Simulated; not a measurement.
# Sr2F12Pb2, PBE: a self-consistent calculation at fixed positions

Program: an electronic-structure code (development build), plane waves with its own PAW datasets. The cell is a slab in vacuum. It was generated, and needn't be a real material.

## Input

Lengths are in Å, energies in eV and positions fractional. Keys for the starting density, mixing and convergence are left out.

```yaml
crystal:
  lattice:
    - [5.335345, 0.0, 0.0]
    - [0.239591, -8.948922, 0.0]
    - [0.0, 0.0, 22.44404271]
  atoms:
    - { symbol: Sr, position: [0.97248, 0.004854, 0.46855061] }
    - { symbol: Sr, position: [0.994139, 0.498087, 0.46051213] }
    - { symbol: F, position: [0.170223, 0.263773, 0.50250522] }
    - { symbol: F, position: [0.804133, 0.742815, 0.50806805] }
    - { symbol: F, position: [0.763783, 0.253012, 0.41281054] }
    - { symbol: F, position: [0.182326, 0.761135, 0.41817578] }
    - { symbol: F, position: [0.809768, 0.761308, 0.4187022] }
    - { symbol: F, position: [0.169857, 0.263502, 0.42134805] }
    - { symbol: F, position: [0.149171, 0.741721, 0.50860169] }
    - { symbol: F, position: [0.796978, 0.245082, 0.51140113] }
    - { symbol: F, position: [0.994325, 0.511911, 0.57851566] }
    - { symbol: F, position: [0.499963, 0.014096, 0.46491177] }
    - { symbol: F, position: [0.495087, 0.014667, 0.58718946] }
    - { symbol: F, position: [0.467125, 0.515517, 0.57271918] }
    - { symbol: Pb, position: [0.465851, 0.247221, 0.56797845] }
    - { symbol: Pb, position: [0.486597, 0.745055, 0.57905074] }
kpoints:
  mp_grid: { grid: [4, 2, 1], shift: [0.5, 0.0, 0.0] }
magnetization:
  spin_polarized: false
scf:
  occupations: { method: fermi_dirac }
hamiltonian:
  pseudopotentials: { kind: paw }
  xc: pbe
basis:
  ecutwfc: 420
```

## Result

- Free energy: -40597.4749 eV per cell, -2537.3422 eV per atom (its zero depends on the PAW datasets)
- Energy extrapolated to zero smearing: -40597.1872 eV per cell
- Valence electrons: 132
- k-points at the start of the run: 4
- Spin: not polarised

Electrons near each atom are the smooth valence density's integral over a sphere (radii in Å: Sr 1.40, F 0.96, Pb 1.40). The spheres may overlap, only waves up to 11 Å⁻¹ are summed, and the values aren't ionic charges.

| Atom | Electrons |
|---|---|
| Sr 1 | 7.94 |
| Sr 2 | 7.96 |
| F 3 | 6.67 |
| F 4 | 6.62 |
| F 5 | 6.50 |
| F 6 | 6.49 |
| F 7 | 6.50 |
| F 8 | 6.53 |
| F 9 | 6.62 |
| F 10 | 6.68 |
| F 11 | 6.57 |
| F 12 | 6.60 |
| F 13 | 6.68 |
| F 14 | 6.69 |
| Pb 15 | 11.94 |
| Pb 16 | 11.87 |

Long-wave Fourier components of the smooth valence density, as the integral over the cell of the density times exp(-iG·r), in electrons:

| h k l | d, Å | Re | Im |
|---|---|---|---|
| 0 0 1 | 22.444 | -121 | 3.82 |
| 0 0 2 | 11.222 | 91.4 | -6.24 |
| 0 1 0 | 8.949 | -0.94 | -0.48 |
| 0 1 1 | 8.312 | -0.94 | -3.41 |
| 0 1 -1 | 8.312 | 1.91 | 5.01 |
| 0 0 3 | 7.481 | -51.7 | 6.45 |
| 0 1 2 | 6.997 | 2.95 | 6.28 |
| 0 1 -2 | 6.997 | -1.38 | -9.44 |
| 0 1 3 | 5.740 | -4.51 | -8.03 |
| 0 1 -3 | 5.740 | -0.78 | 12.9 |
| 0 0 4 | 5.611 | 12.5 | -4.51 |
| 1 0 0 | 5.333 | -0.30 | -0.58 |
| 1 0 1 | 5.189 | 1.15 | -17.5 |
| 1 0 -1 | 5.189 | -4.13 | 18.4 |

This state isn't known to be the ground state.
